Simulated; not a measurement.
# B3C2Y2, HSE06: a self-consistent calculation at fixed positions

Program: an electronic-structure code (development build), plane waves with its own PAW datasets. The cell is strained, with displaced atoms. It was generated, and needn't be a real material.

## Input

Lengths are in Å, energies in eV and positions fractional. Keys for the starting density, mixing and convergence are left out.

```yaml
crystal:
  lattice:
    - [3.344502, -0.006185, 0.013377]
    - [1.684752, -6.92348, -0.12121]
    - [-0.014265, -0.067475, -3.658]
  atoms:
    - { symbol: B, position: [0.982189, 0.002288, 0.008936] }
    - { symbol: C, position: [0.12377, 0.778466, 0.034918] }
    - { symbol: C, position: [0.920304, 0.223769, 0.992845] }
    - { symbol: B, position: [0.155332, 0.576053, 0.05866] }
    - { symbol: B, position: [0.833648, 0.438247, 0.013545] }
    - { symbol: "Y", position: [0.389837, 0.277544, 0.502156] }
    - { symbol: "Y", position: [0.672245, 0.746706, 0.473697] }
kpoints:
  mp_grid: { grid: [4, 2, 3], shift: [0, 0, 0] }
magnetization:
  spin_polarized: false
scf:
  occupations: { method: gaussian, width: 0.2974 }
hamiltonian:
  pseudopotentials: { kind: paw }
  xc: hse06
basis:
  ecutwfc: 420
```

## Result

The hybrid ran on the mesh above. Its free energy and density were then corrected to a 6×3×5 mesh, by adding the change that a PBE run showed between the two meshes.

- Free energy: -8674.4738 eV per cell, -1239.2105 eV per atom (its zero depends on the PAW datasets)
- Valence electrons: 39
- k-points at the start of the run: 14
- Spin: not polarised

Electrons near each atom are the smooth valence density's integral over a sphere (radii in Å: B 1.15, C 1.06, Y 1.40). The spheres may overlap, only waves up to 11 Å⁻¹ are summed, and the values aren't ionic charges.

| Atom | Electrons |
|---|---|
| B 1 | 3.25 |
| C 2 | 4.36 |
| C 3 | 4.23 |
| B 4 | 3.66 |
| B 5 | 3.46 |
| Y 6 | 9.06 |
| Y 7 | 9.14 |

Long-wave Fourier components of the smooth valence density, as its integral over the cell times exp(-iG·r), in electrons:

| h k l | d, Å | Re | Im |
|---|---|---|---|
| 0 1 0 | 6.917 | -2.76 | 0.30 |
| 0 0 1 | 3.656 | -1.89 | -2.43 |
| 0 2 0 | 3.458 | -13.2 | 1.63 |
| 0 1 1 | 3.283 | 2.78 | 0.49 |
| 1 1 0 | 3.254 | -3.08 | 1.82 |
| 1 0 0 | 3.248 | 0.29 | 1.05 |
| 0 1 -1 | 3.184 | -1.09 | -0.47 |
| 1 2 0 | 2.712 | 4.84 | -1.95 |
| 1 -1 0 | 2.702 | 4.86 | -0.70 |
| 0 2 1 | 2.560 | 6.69 | -0.73 |
| 0 2 -1 | 2.467 | 6.46 | -1.88 |
| 1 0 -1 | 2.448 | 9.72 | -0.91 |
| 1 1 1 | 2.432 | 8.79 | -1.61 |
| 1 1 -1 | 2.429 | 8.29 | -2.16 |

This state isn't known to be the ground state.
